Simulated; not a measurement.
# Ag2Sn2Dy2, r2SCAN: a self-consistent calculation at fixed positions

Program: an electronic-structure code (development build), plane waves with its own PAW datasets. The cell is strained, with displaced atoms. It was generated, and needn't be a real material.

## Input

Lengths are in Å, energies in eV and positions fractional. Keys for the starting density, mixing and convergence are left out.

```yaml
crystal:
  lattice:
    - [4.601024, -0.028256, 0.029854]
    - [-2.324982, 4.013988, 0.000669]
    - [0.046818, 0.028241, 7.222655]
  atoms:
    - { symbol: Ag, position: [0.66669, 0.309649, 0.338409] }
    - { symbol: Ag, position: [0.324651, 0.673078, 0.788127] }
    - { symbol: Sn, position: [0.658401, 0.328201, 0.734726] }
    - { symbol: Sn, position: [0.35284, 0.672241, 0.218121] }
    - { symbol: Dy, position: [0.010224, 0.000892, 0.011198] }
    - { symbol: Dy, position: [0.01084, 0.041353, 0.506747] }
kpoints:
  mp_grid: { grid: [5, 5, 3], shift: [0.0, 0.5, 0.0] }
magnetization:
  spin_polarized: false
scf:
  occupations: { method: fermi_dirac }
  lower_state_search: standard
hamiltonian:
  pseudopotentials: { kind: paw }
  xc: r2scan
basis:
  ecutwfc: 500
```

## Result

- Free energy: -48515.2363 eV per cell, -8085.8727 eV per atom (its zero depends on the PAW datasets)
- Energy extrapolated to zero smearing: -48514.9338 eV per cell
- Valence electrons: 106
- k-points at the start of the run: 38
- Spin: not polarised

Electrons near each atom are the smooth valence density's integral over a sphere (radii in Å: Ag 1.40, Sn 1.40, Dy 1.40). The spheres may overlap, only waves up to 11 Å⁻¹ are summed, and the values aren't ionic charges.

| Atom | Electrons |
|---|---|
| Ag 1 | 18.30 |
| Ag 2 | 18.30 |
| Sn 3 | 12.53 |
| Sn 4 | 12.48 |
| Dy 5 | 17.85 |
| Dy 6 | 17.90 |

Long-wave Fourier components of the smooth valence density, as the integral over the cell of the density times exp(-iG·r), in electrons:

| h k l | d, Å | Re | Im |
|---|---|---|---|
| 0 0 1 | 7.222 | -3.84 | 1.82 |
| 1 -1 0 | 4.009 | 2.45 | 2.80 |
| 0 1 0 | 3.999 | 7.46 | -4.61 |
| 1 0 0 | 3.967 | 3.99 | -1.97 |
| 0 0 2 | 3.611 | -8.74 | 10.6 |
| 1 -1 1 | 3.517 | -1.63 | 6.00 |
| 0 1 1 | 3.511 | -5.62 | 13.3 |
| 1 0 1 | 3.499 | 8.91 | -11.7 |
| 1 -1 -1 | 3.494 | 6.70 | 8.95 |
| 0 1 -1 | 3.487 | 7.89 | 18.2 |
| 1 0 -1 | 3.455 | -5.84 | -11.3 |
| 1 -1 2 | 2.693 | 43.6 | -12.9 |
| 0 1 2 | 2.691 | 41.9 | -13.8 |
| 1 0 2 | 2.691 | 32.7 | -5.14 |

This state isn't known to be the ground state. Spin polarisation was switched off, and a magnetic state may lie much lower.
